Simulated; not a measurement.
# IrPt, a composed functional: a self-consistent calculation at fixed positions

Program: an electronic-structure code (development build), plane waves with its own PAW datasets. The cell is a known structure type with other elements put in, at an estimated volume. It was generated, and needn't be a real material.

## Input

Lengths are in Å, energies in eV and positions fractional. Keys for the starting density, mixing and convergence are left out.

```yaml
crystal:
  lattice:
    - [3.822258, 0.0, 0.0]
    - [-0.036023, 3.822086, 0.0]
    - [-0.036023, -0.036367, 3.821914]
  atoms:
    - { symbol: Ir, position: [0.0, 0.0, 0.0] }
    - { symbol: Pt, position: [0.5, 0.5, 0.5] }
kpoints:
  mp_grid: { grid: [5, 5, 5], shift: [0.5, 0.5, 0.5] }
magnetization:
  spin_polarized: false
scf:
  occupations: { method: fermi_dirac }
  lower_state_search: "off"
hamiltonian:
  pseudopotentials: { kind: paw }
  xc: { exchange: b88, correlation: pbe }
basis:
  ecutwfc: 420
```

## Result

- Free energy: -24532.6271 eV per cell, -12266.3135 eV per atom (its zero depends on the PAW datasets)
- Energy extrapolated to zero smearing: -24532.5039 eV per cell
- Valence electrons: 35
- k-points at the start of the run: 19
- Spin: not polarised

Electrons near each atom are the smooth valence density's integral over a sphere (radii in Å: Ir 1.40, Pt 1.40). The spheres may overlap, only waves up to 11 Å⁻¹ are summed, and the values aren't ionic charges.

| Atom | Electrons |
|---|---|
| Ir 1 | 15.18 |
| Pt 2 | 16.38 |

Long-wave Fourier components of the smooth valence density, as its integral over the cell times exp(-iG·r), in electrons:

| h k l | d, Å | Re | Im |
|---|---|---|---|
| 0 1 0 | 3.822 | -1.02 | 0.00 |
| 0 0 1 | 3.822 | -1.02 | 0.00 |
| 1 0 0 | 3.822 | -1.02 | 0.00 |
| 0 1 -1 | 2.716 | 18.6 | 0.00 |
| 1 -1 0 | 2.716 | 18.6 | 0.00 |
| 1 0 -1 | 2.716 | 18.6 | 0.00 |
| 0 1 1 | 2.690 | 18.4 | 0.00 |
| 1 0 1 | 2.690 | 18.4 | 0.00 |
| 1 1 0 | 2.690 | 18.4 | 0.00 |
| 1 1 -1 | 2.214 | -0.75 | 0.00 |
| 1 -1 1 | 2.214 | -0.75 | 0.00 |
| 1 -1 -1 | 2.214 | -0.75 | 0.00 |
| 1 1 1 | 2.186 | -0.74 | 0.00 |
| 0 2 0 | 1.911 | 11.3 | 0.00 |

This state isn't known to be the ground state.
